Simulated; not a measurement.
# F6SnFe, a composed functional: a self-consistent calculation at fixed positions

Program: an electronic-structure code (development build), plane waves with its own PAW datasets. The cell is a crystal's, with a point defect. It was generated, and needn't be a real material.

## Input

Lengths are in Å, energies in eV and positions fractional. Keys for the starting density, mixing and convergence are left out.

```yaml
crystal:
  lattice:
    - [5.329178, 0.033626, -0.000222]
    - [-2.635468, 4.557348, 0.141248]
    - [-2.655079, 1.65287, 4.817571]
  atoms:
    - { symbol: F, position: [0.40337, 0.979657, 0.239467] }
    - { symbol: F, position: [0.016886, 0.191675, 0.250588] }
    - { symbol: F, position: [0.809134, 0.588306, 0.240099] }
    - { symbol: F, position: [0.580834, 0.021624, 0.75669] }
    - { symbol: Sn, position: [0.982121, 0.80604, 0.746827] }
    - { symbol: F, position: [0.194388, 0.426539, 0.75536] }
    - { symbol: Fe, position: [0.501206, 0.488032, 0.505932] }
    - { symbol: F, position: [0.998822, 0.999557, 0.990842] }
kpoints:
  mp_grid: { grid: [4, 4, 4], shift: [0.0, 0.0, 0.5] }
magnetization:
  spin_polarized: false
scf:
  occupations: { method: gaussian, width: 0.2244 }
  lower_state_search: "off"
hamiltonian:
  pseudopotentials: { kind: paw }
  xc:
    exchange: { pbe: { weight: 1.0, kappa: 0.571, mu: 0.1645 } }
    correlation: pbesol
basis:
  ecutwfc: 420
```

## Result

- Free energy: -15254.5377 eV per cell, -1906.8172 eV per atom (its zero depends on the PAW datasets)
- Energy extrapolated to zero smearing: -15254.3719 eV per cell
- Valence electrons: 72
- k-points at the start of the run: 32
- Spin: not polarised

Electrons near each atom are the smooth valence density's integral over a sphere (radii in Å: F 0.96, Sn 1.40, Fe 1.40). The spheres may overlap, only waves up to 11 Å⁻¹ are summed, and the values aren't ionic charges.

| Atom | Electrons |
|---|---|
| F 1 | 6.47 |
| F 2 | 6.53 |
| F 3 | 6.47 |
| F 4 | 6.51 |
| Sn 5 | 11.89 |
| F 6 | 6.51 |
| Fe 7 | 14.82 |
| F 8 | 6.53 |

Long-wave Fourier components of the smooth valence density, as its integral over the cell times exp(-iG·r), in electrons:

| h k l | d, Å | Re | Im |
|---|---|---|---|
| 0 0 1 | 4.764 | -6.25 | 5.04 |
| 1 0 0 | 4.443 | 3.11 | 0.23 |
| 1 -1 -1 | 4.400 | -4.81 | -0.82 |
| 0 1 0 | 4.276 | 0.21 | 3.13 |
| 0 1 1 | 3.960 | 11.4 | 1.41 |
| 1 0 -1 | 3.832 | 14.7 | -2.84 |
| 1 -1 0 | 3.801 | 16.2 | -4.65 |
| 1 0 1 | 2.871 | 18.3 | 1.82 |
| 1 -1 -2 | 2.860 | 20.1 | 1.95 |
| 0 1 -1 | 2.734 | 21.3 | 0.42 |
| 2 -1 -1 | 2.664 | -0.34 | -2.83 |
| 1 1 0 | 2.658 | 2.87 | 2.90 |
| 1 -2 -1 | 2.630 | 0.64 | -0.24 |
| 0 1 2 | 2.493 | -9.55 | -1.58 |

This state isn't known to be the ground state.
